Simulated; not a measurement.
# RhLa2In8, r2SCAN: a self-consistent calculation at fixed positions

Program: an electronic-structure code (development build), plane waves with its own PAW datasets. The cell is a slab in vacuum. It was generated, and needn't be a real material.

## Input

Lengths are in Å, energies in eV and positions fractional. Keys for the starting density, mixing and convergence are left out.

```yaml
crystal:
  lattice:
    - [12.311578, 0.0, 0.0]
    - [0.027274, -4.671421, 0.0]
    - [0.0, 0.0, 19.56248692]
  atoms:
    - { symbol: Rh, position: [0.004234, 0.007481, 0.55751541] }
    - { symbol: La, position: [0.299569, 0.008592, 0.56549492] }
    - { symbol: La, position: [0.671985, 0.980311, 0.56174093] }
    - { symbol: In, position: [0.486132, 0.004184, 0.44058081] }
    - { symbol: In, position: [0.491257, 0.469203, 0.55887339] }
    - { symbol: In, position: [0.115372, 0.058981, 0.43450508] }
    - { symbol: In, position: [0.135414, 0.463181, 0.55773893] }
    - { symbol: In, position: [0.899603, 0.993804, 0.43597254] }
    - { symbol: In, position: [0.88365, 0.521042, 0.5507515] }
    - { symbol: In, position: [0.297597, 0.495, 0.43843437] }
    - { symbol: In, position: [0.705088, 0.517411, 0.44703163] }
kpoints:
  mp_grid: { grid: [2, 4, 1], shift: [0.5, 0.0, 0.0] }
magnetization:
  spin_polarized: false
scf:
  occupations: { method: methfessel_paxton, width: 0.077 }
  lower_state_search: "off"
hamiltonian:
  pseudopotentials: { kind: paw }
  xc: r2scan
efield:
  axis: 3
  dipole_correction: true
basis:
  ecutwfc: 500
```

## Result

- Free energy: -63837.6856 eV per cell, -5803.4260 eV per atom (its zero depends on the PAW datasets)
- Energy extrapolated to zero smearing: -63837.6835 eV per cell
- Valence electrons: 143
- k-points at the start of the run: 4
- Spin: not polarised

Electrons near each atom are the smooth valence density's integral over a sphere (radii in Å: Rh 1.40, La 1.40, In 1.40). The spheres may overlap, only waves up to 11 Å⁻¹ are summed, and the values aren't ionic charges.

| Atom | Electrons |
|---|---|
| Rh 1 | 16.20 |
| La 2 | 8.22 |
| La 3 | 8.18 |
| In 4 | 11.34 |
| In 5 | 11.51 |
| In 6 | 11.45 |
| In 7 | 11.57 |
| In 8 | 11.43 |
| In 9 | 11.48 |
| In 10 | 11.38 |
| In 11 | 11.37 |

Long-wave Fourier components of the smooth valence density, as its integral over the cell times exp(-iG·r), in electrons:

| h k l | d, Å | Re | Im |
|---|---|---|---|
| 0 0 1 | 19.562 | -131 | 3.56 |
| 1 0 0 | 12.311 | 13.5 | -4.88 |
| 1 0 1 | 10.420 | -12.4 | 7.53 |
| 1 0 -1 | 10.420 | -12.8 | 0.45 |
| 0 0 2 | 9.781 | 98.0 | -6.28 |
| 1 0 2 | 7.658 | 9.45 | -8.65 |
| 1 0 -2 | 7.658 | 10.2 | 5.31 |
| 0 0 3 | 6.521 | -53.9 | 7.74 |
| 2 0 0 | 6.156 | 12.1 | 0.20 |
| 2 0 1 | 5.872 | -9.41 | 5.46 |
| 2 0 -1 | 5.872 | -13.0 | -5.97 |
| 1 0 3 | 5.762 | -5.30 | 8.77 |
| 1 0 -3 | 5.762 | -6.37 | -11.3 |
| 2 0 2 | 5.210 | 5.69 | -10.3 |

This state isn't known to be the ground state.
